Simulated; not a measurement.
# In4Sr2As4, r2SCAN: a self-consistent calculation at fixed positions

Program: an electronic-structure code (development build), plane waves with its own PAW datasets. The cell is a slab in vacuum. It was generated, and needn't be a real material.

## Input

Lengths are in Å, energies in eV and positions fractional. Keys for the starting density, mixing and convergence are left out.

```yaml
crystal:
  lattice:
    - [4.228003, 0.0, 0.0]
    - [0.255668, 17.846863, 0.0]
    - [0.0, 0.0, 19.59407349]
  atoms:
    - { symbol: In, position: [0.425374, 0.165443, 0.43380464] }
    - { symbol: In, position: [0.912876, 0.679119, 0.50411507] }
    - { symbol: In, position: [0.39413, 0.320549, 0.43726572] }
    - { symbol: In, position: [0.900327, 0.827468, 0.49342963] }
    - { symbol: Sr, position: [0.384803, 0.995401, 0.56619536] }
    - { symbol: Sr, position: [0.46515, 0.499829, 0.55515654] }
    - { symbol: As, position: [0.418949, 0.600517, 0.43564511] }
    - { symbol: As, position: [0.982227, 0.103287, 0.49979213] }
    - { symbol: As, position: [0.454713, 0.88171, 0.45812011] }
    - { symbol: As, position: [0.904337, 0.400762, 0.50823175] }
kpoints:
  mp_grid: { grid: [4, 1, 1], shift: [0.5, 0.0, 0.0] }
magnetization:
  spin_polarized: false
scf:
  occupations: { method: cold, width: 0.1142 }
  lower_state_search: "off"
hamiltonian:
  pseudopotentials: { kind: paw }
  xc: r2scan
efield:
  axis: 3
  dipole_correction: true
basis:
  ecutwfc: 500
```

## Result

- Free energy: -49013.3831 eV per cell, -4901.3383 eV per atom (its zero depends on the PAW datasets)
- Energy extrapolated to zero smearing: -49013.3803 eV per cell
- Valence electrons: 132
- k-points at the start of the run: 2
- Spin: not polarised

Electrons near each atom are the smooth valence density's integral over a sphere (radii in Å: In 1.40, Sr 1.40, As 1.40). The spheres may overlap, only waves up to 11 Å⁻¹ are summed, and the values aren't ionic charges.

| Atom | Electrons |
|---|---|
| In 1 | 11.38 |
| In 2 | 11.39 |
| In 3 | 11.28 |
| In 4 | 11.72 |
| Sr 5 | 8.02 |
| Sr 6 | 8.09 |
| As 7 | 13.81 |
| As 8 | 14.03 |
| As 9 | 14.27 |
| As 10 | 13.99 |

Long-wave Fourier components of the smooth valence density, as the integral over the cell of the density times exp(-iG·r), in electrons:

| h k l | d, Å | Re | Im |
|---|---|---|---|
| 0 0 1 | 19.594 | -125 | -12.2 |
| 0 1 0 | 17.847 | 0.11 | 1.75 |
| 0 1 1 | 13.194 | -2.36 | -1.47 |
| 0 1 -1 | 13.194 | 1.71 | -3.36 |
| 0 0 2 | 9.797 | 106 | 22.0 |
| 0 2 0 | 8.923 | 3.56 | 0.31 |
| 0 1 2 | 8.588 | 4.13 | 3.03 |
| 0 1 -2 | 8.588 | -2.19 | 5.26 |
| 0 2 1 | 8.121 | -5.61 | 8.50 |
| 0 2 -1 | 8.121 | -0.39 | -10.5 |
| 0 2 2 | 6.597 | 5.74 | -13.9 |
| 0 2 -2 | 6.597 | -2.76 | 19.6 |
| 0 0 3 | 6.531 | -79.2 | -27.5 |
| 0 1 3 | 6.133 | -4.81 | -6.13 |

This state isn't known to be the ground state.
